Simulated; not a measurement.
# Cs3GaF6, PBE: a self-consistent calculation at fixed positions

Program: an electronic-structure code (development build), plane waves with its own PAW datasets. The cell is a slab in vacuum. It was generated, and needn't be a real material.

## Input

Lengths are in Å, energies in eV and positions fractional. Keys for the starting density, mixing and convergence are left out.

```yaml
crystal:
  lattice:
    - [6.662647, 0.0, 0.0]
    - [0.208872, -9.969754, 0.0]
    - [0.0, 0.0, 13.622335]
  atoms:
    - { symbol: Cs, position: [0.611365, 0.845018, 0.048325] }
    - { symbol: Cs, position: [0.603117, 0.354534, 0.057379] }
    - { symbol: Cs, position: [0.093128, 0.099743, 0.049883] }
    - { symbol: Ga, position: [0.094811, 0.595735, 0.052074] }
    - { symbol: F, position: [0.102217, 0.806116, 0.050949] }
    - { symbol: F, position: [0.791676, 0.092925, 0.200475] }
    - { symbol: F, position: [0.104862, 0.395053, 0.047915] }
    - { symbol: F, position: [0.883896, 0.598284, 0.157673] }
    - { symbol: F, position: [0.298854, 0.595388, 0.15925] }
    - { symbol: F, position: [0.388501, 0.108846, 0.197731] }
kpoints:
  mp_grid: { grid: [3, 2, 1], shift: [0.5, 0.5, 0.0] }
magnetization:
  spin_polarized: false
scf:
  occupations: { method: fermi_dirac }
  lower_state_search: "off"
hamiltonian:
  pseudopotentials: { kind: paw }
  xc: pbe
basis:
  ecutwfc: 420
```

## Result

- Free energy: -25648.8678 eV per cell, -2564.8868 eV per atom (its zero depends on the PAW datasets)
- Energy extrapolated to zero smearing: -25648.7398 eV per cell
- Valence electrons: 82
- k-points at the start of the run: 3
- Spin: not polarised

Electrons near each atom are the smooth valence density's integral over a sphere (radii in Å: Cs 1.40, Ga 1.40, F 0.96). The spheres may overlap, only waves up to 11 Å⁻¹ are summed, and the values aren't ionic charges.

| Atom | Electrons |
|---|---|
| Cs 1 | 6.66 |
| Cs 2 | 6.66 |
| Cs 3 | 6.68 |
| Ga 4 | 11.98 |
| F 5 | 6.62 |
| F 6 | 6.53 |
| F 7 | 6.64 |
| F 8 | 6.61 |
| F 9 | 6.62 |
| F 10 | 6.53 |

Long-wave Fourier components of the smooth valence density, as its integral over the cell times exp(-iG·r), in electrons:

| h k l | d, Å | Re | Im |
|---|---|---|---|
| 0 0 1 | 13.622 | 60.5 | -42.0 |
| 0 1 0 | 9.970 | -7.30 | 4.51 |
| 0 1 1 | 8.045 | -9.36 | 7.80 |
| 0 1 -1 | 8.045 | -9.66 | 5.15 |
| 0 0 2 | 6.811 | 20.0 | -48.3 |
| 1 0 0 | 6.661 | 15.2 | -9.91 |
| 1 0 1 | 5.984 | 12.8 | -14.0 |
| 1 0 -1 | 5.984 | 17.9 | -6.21 |
| 0 1 2 | 5.624 | -4.88 | 15.8 |
| 0 1 -2 | 5.624 | -15.0 | -0.83 |
| 1 1 0 | 5.593 | -6.01 | 15.9 |
| 1 -1 0 | 5.486 | -14.6 | -0.13 |
| 1 1 1 | 5.174 | 5.40 | 14.0 |
| 1 1 -1 | 5.174 | -14.1 | 7.57 |

This state isn't known to be the ground state.
